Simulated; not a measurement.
# Yb4Si4Os4, PBE: a self-consistent calculation at fixed positions

Program: an electronic-structure code (development build), plane waves with its own PAW datasets. The cell is a known structure type with other elements put in, at an estimated volume. It was generated, and needn't be a real material.

## Input

Lengths are in Å, energies in eV and positions fractional. Keys for the starting density, mixing and convergence are left out.

```yaml
crystal:
  lattice:
    - [0.0, 7.14441548, 0.0]
    - [-2.06241503, 3.57220774, 6.91274032]
    - [2.06241503, 3.57220774, 6.91274032]
  atoms:
    - { symbol: Yb, position: [0.0, 0.0, 0.0] }
    - { symbol: Yb, position: [0.5, 0.5, 0.5] }
    - { symbol: Yb, position: [0.25, 0.75, 0.75] }
    - { symbol: Yb, position: [0.75, 0.25, 0.25] }
    - { symbol: Si, position: [0.18585, 0.14755, 0.14745] }
    - { symbol: Si, position: [0.68585, 0.64755, 0.64745] }
    - { symbol: Si, position: [0.48085, 0.85245, 0.85255] }
    - { symbol: Si, position: [0.98085, 0.35245, 0.35255] }
    - { symbol: Os, position: [0.05565, 0.61095, 0.61105] }
    - { symbol: Os, position: [0.55565, 0.11095, 0.11105] }
    - { symbol: Os, position: [0.27765, 0.38905, 0.38895] }
    - { symbol: Os, position: [0.77765, 0.88905, 0.88895] }
kpoints:
  mp_grid: { grid: [3, 5, 5], shift: [0.0, 0.0, 0.0] }
magnetization:
  spin_polarized: false
scf:
  occupations: { method: fermi_dirac }
hamiltonian:
  pseudopotentials: { kind: paw }
  xc: pbe
basis:
  ecutwfc: 420
```

## Result

- Free energy: -103264.1189 eV per cell, -8605.3432 eV per atom (its zero depends on the PAW datasets)
- Energy extrapolated to zero smearing: -103263.8729 eV per cell
- Valence electrons: 176
- k-points at the start of the run: 38
- Spin: not polarised

Electrons near each atom are the smooth valence density's integral over a sphere (radii in Å: Yb 1.40, Si 1.40, Os 1.40). The spheres may overlap, only waves up to 11 Å⁻¹ are summed, and the values aren't ionic charges.

| Atom | Electrons |
|---|---|
| Yb 1 | 22.33 |
| Yb 2 | 22.33 |
| Yb 3 | 22.35 |
| Yb 4 | 22.35 |
| Si 5 | 3.85 |
| Si 6 | 3.85 |
| Si 7 | 3.85 |
| Si 8 | 3.85 |
| Os 9 | 15.07 |
| Os 10 | 15.07 |
| Os 11 | 15.07 |
| Os 12 | 15.07 |

Long-wave Fourier components of the smooth valence density, as its integral over the cell times exp(-iG·r), in electrons:

| h k l | d, Å | Re | Im |
|---|---|---|---|
| 0 1 1 | 6.913 | 6.43 | 0.00 |
| 2 1 1 | 3.572 | 47.6 | -31.4 |
| 1 1 0 | 3.572 | 47.6 | 31.3 |
| 1 0 1 | 3.572 | 47.6 | 31.3 |
| 0 2 2 | 3.456 | 26.8 | 0.00 |
| 2 0 0 | 3.174 | -2.67 | -7.06 |
| 2 2 2 | 3.174 | -2.67 | -7.06 |
| 1 0 -1 | 3.174 | -2.67 | 7.04 |
| 1 1 2 | 3.174 | -2.67 | 7.04 |
| 1 2 1 | 3.174 | -2.68 | 7.07 |
| 1 -1 0 | 3.174 | -2.68 | 7.07 |
| 2 3 3 | 2.484 | 72.1 | 22.0 |
| 2 -1 -1 | 2.484 | 72.1 | 22.0 |
| 1 3 2 | 2.484 | 72.1 | -22.0 |

This state isn't known to be the ground state.
